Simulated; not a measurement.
# Ca2In4Se8, r2SCAN: a self-consistent calculation at fixed positions

Program: an electronic-structure code (development build), plane waves with its own PAW datasets. The cell is a known structure type with other elements put in, at an estimated volume. It was generated, and needn't be a real material.

## Input

Lengths are in Å, energies in eV and positions fractional. Keys for the starting density, mixing and convergence are left out.

```yaml
crystal:
  lattice:
    - [0.0, 5.677569, 5.677569]
    - [5.677569, 0.0, 5.677569]
    - [5.677569, 5.677569, 0.0]
  atoms:
    - { symbol: Ca, position: [0.0, 0.0, 0.0] }
    - { symbol: Ca, position: [0.25, 0.25, 0.25] }
    - { symbol: In, position: [0.625, 0.625, 0.625] }
    - { symbol: In, position: [0.125, 0.625, 0.625] }
    - { symbol: In, position: [0.625, 0.625, 0.125] }
    - { symbol: In, position: [0.625, 0.125, 0.625] }
    - { symbol: Se, position: [0.393, 0.393, 0.393] }
    - { symbol: Se, position: [0.429, 0.857, 0.857] }
    - { symbol: Se, position: [0.393, 0.393, 0.821] }
    - { symbol: Se, position: [0.857, 0.429, 0.857] }
    - { symbol: Se, position: [0.821, 0.393, 0.393] }
    - { symbol: Se, position: [0.857, 0.857, 0.857] }
    - { symbol: Se, position: [0.393, 0.821, 0.393] }
    - { symbol: Se, position: [0.857, 0.857, 0.429] }
kpoints:
  mp_grid: { grid: [3, 3, 3], shift: [0.0, 0.0, 0.0] }
magnetization:
  spin_polarized: false
scf:
  occupations: { method: fermi_dirac }
  lower_state_search: "off"
hamiltonian:
  pseudopotentials: { kind: paw }
  xc: r2scan
basis:
  ecutwfc: 500
```

## Result

- Free energy: -69929.0049 eV per cell, -4994.9289 eV per atom (its zero depends on the PAW datasets)
- Energy extrapolated to zero smearing: -69929.0048 eV per cell
- Valence electrons: 200
- k-points at the start of the run: 4
- Spin: not polarised

Electrons near each atom are the smooth valence density's integral over a sphere (radii in Å: Ca 1.40, In 1.40, Se 1.40). The spheres may overlap, only waves up to 11 Å⁻¹ are summed, and the values aren't ionic charges.

| Atom | Electrons |
|---|---|
| Ca 1 | 8.45 |
| Ca 2 | 8.45 |
| In 3 | 11.49 |
| In 4 | 11.49 |
| In 5 | 11.49 |
| In 6 | 11.49 |
| Se 7 | 15.21 |
| Se 8 | 15.21 |
| Se 9 | 15.21 |
| Se 10 | 15.21 |
| Se 11 | 15.21 |
| Se 12 | 15.21 |
| Se 13 | 15.21 |
| Se 14 | 15.21 |

Long-wave Fourier components of the smooth valence density, as its integral over the cell times exp(-iG·r), in electrons:

| h k l | d, Å | Re | Im |
|---|---|---|---|
| 1 1 1 | 6.556 | -21.4 | -21.4 |
| 0 0 1 | 6.556 | -21.4 | 21.4 |
| 0 1 0 | 6.556 | -21.4 | 21.4 |
| 1 0 0 | 6.556 | -21.4 | 21.4 |
| 1 2 1 | 4.015 | 18.8 | 0.00 |
| 2 1 1 | 4.015 | 18.8 | 0.00 |
| 0 1 -1 | 4.015 | 18.8 | 0.00 |
| 1 0 -1 | 4.015 | 18.8 | 0.00 |
| 1 1 2 | 4.015 | 18.8 | 0.00 |
| 1 -1 0 | 4.015 | 18.8 | 0.00 |
| 0 1 2 | 3.424 | 13.9 | 13.9 |
| 0 2 1 | 3.424 | 13.9 | 13.9 |
| 1 0 2 | 3.424 | 13.9 | 13.9 |
| 1 2 0 | 3.424 | 13.9 | 13.9 |

This state isn't known to be the ground state.
